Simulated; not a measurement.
# Tl3AsS3In4LiFe6, PBE: a self-consistent calculation at fixed positions

Program: an electronic-structure code (development build), plane waves with its own PAW datasets. The cell is a stack of two films. It was generated, and needn't be a real material.

## Input

Lengths are in Å, energies in eV and positions fractional. Keys for the starting density, mixing and convergence are left out.

```yaml
crystal:
  lattice:
    - [6.895635, 0.011836, 0.031825]
    - [-1.794528, -5.446229, 0.037729]
    - [0.049138, -0.089622, 10.708012]
  atoms:
    - { symbol: Tl, position: [0.316535, 0.239041, 0.172553] }
    - { symbol: Tl, position: [0.180604, 0.711569, 0.354777] }
    - { symbol: Tl, position: [0.791379, 0.09381, 0.351565] }
    - { symbol: As, position: [0.827608, 0.759154, 0.085845] }
    - { symbol: S, position: [0.587274, 0.518779, 0.381516] }
    - { symbol: S, position: [0.820287, 0.37409, 0.085941] }
    - { symbol: S, position: [0.458735, 0.762644, 0.082706] }
    - { symbol: In, position: [0.514593, 0.556981, 0.894431] }
    - { symbol: In, position: [0.60566, 0.610126, 0.591465] }
    - { symbol: Li, position: [0.550896, 0.079536, 0.749843] }
    - { symbol: Fe, position: [0.928434, 0.022396, 0.566851] }
    - { symbol: Fe, position: [0.930281, 0.520886, 0.56386] }
    - { symbol: Fe, position: [0.863951, 0.741596, 0.786312] }
    - { symbol: Fe, position: [0.198167, 0.164883, 0.925865] }
    - { symbol: Fe, position: [0.260524, 0.447649, 0.701465] }
    - { symbol: Fe, position: [0.202778, 0.655486, 0.920958] }
    - { symbol: In, position: [0.913864, 0.270542, 0.798269] }
    - { symbol: In, position: [0.200994, 0.90813, 0.686356] }
kpoints:
  mp_grid: { grid: [3, 4, 2], shift: [0.5, 0.0, 0.0] }
magnetization:
  spin_polarized: false
scf:
  occupations: { method: fermi_dirac }
  lower_state_search: "off"
hamiltonian:
  pseudopotentials: { kind: paw }
  xc: pbe
basis:
  ecutwfc: 420
```

## Result

- Free energy: -91361.6261 eV per cell, -5075.6459 eV per atom (its zero depends on the PAW datasets)
- Energy extrapolated to zero smearing: -91361.0743 eV per cell
- Valence electrons: 223
- k-points at the start of the run: 14
- Spin: not polarised

Electrons near each atom are the smooth valence density's integral over a sphere (radii in Å: Tl 1.40, As 1.40, S 1.32, In 1.40, Li 1.40, Fe 1.40). The spheres may overlap, only waves up to 11 Å⁻¹ are summed, and the values aren't ionic charges.

| Atom | Electrons |
|---|---|
| Tl 1 | 11.19 |
| Tl 2 | 11.16 |
| Tl 3 | 11.20 |
| As 4 | 13.90 |
| S 5 | 5.24 |
| S 6 | 5.24 |
| S 7 | 5.29 |
| In 8 | 11.75 |
| In 9 | 11.76 |
| Li 10 | 2.75 |
| Fe 11 | 15.43 |
| Fe 12 | 15.39 |
| Fe 13 | 15.52 |
| Fe 14 | 15.33 |
| Fe 15 | 15.51 |
| Fe 16 | 15.46 |
| In 17 | 11.60 |
| In 18 | 11.65 |

Long-wave Fourier components of the smooth valence density, as its integral over the cell times exp(-iG·r), in electrons:

| h k l | d, Å | Re | Im |
|---|---|---|---|
| 0 0 1 | 10.707 | 5.02 | 49.7 |
| 1 0 0 | 6.545 | 37.3 | -6.78 |
| 1 0 1 | 5.620 | -2.39 | -1.98 |
| 1 0 -1 | 5.550 | -25.1 | -41.9 |
| 0 1 0 | 5.443 | -23.6 | 22.5 |
| 0 0 2 | 5.353 | -0.97 | -3.82 |
| 1 -1 0 | 5.036 | 30.3 | 3.82 |
| 0 1 1 | 4.885 | -10.5 | -16.0 |
| 0 1 -1 | 4.819 | 4.73 | 16.8 |
| 1 -1 -1 | 4.565 | 17.6 | -16.5 |
| 1 -1 1 | 4.548 | 8.95 | 7.72 |
| 1 0 2 | 4.173 | 17.9 | 6.02 |
| 1 0 -2 | 4.116 | -10.9 | 13.6 |
| 0 1 2 | 3.849 | -1.16 | 8.81 |

This state isn't known to be the ground state.
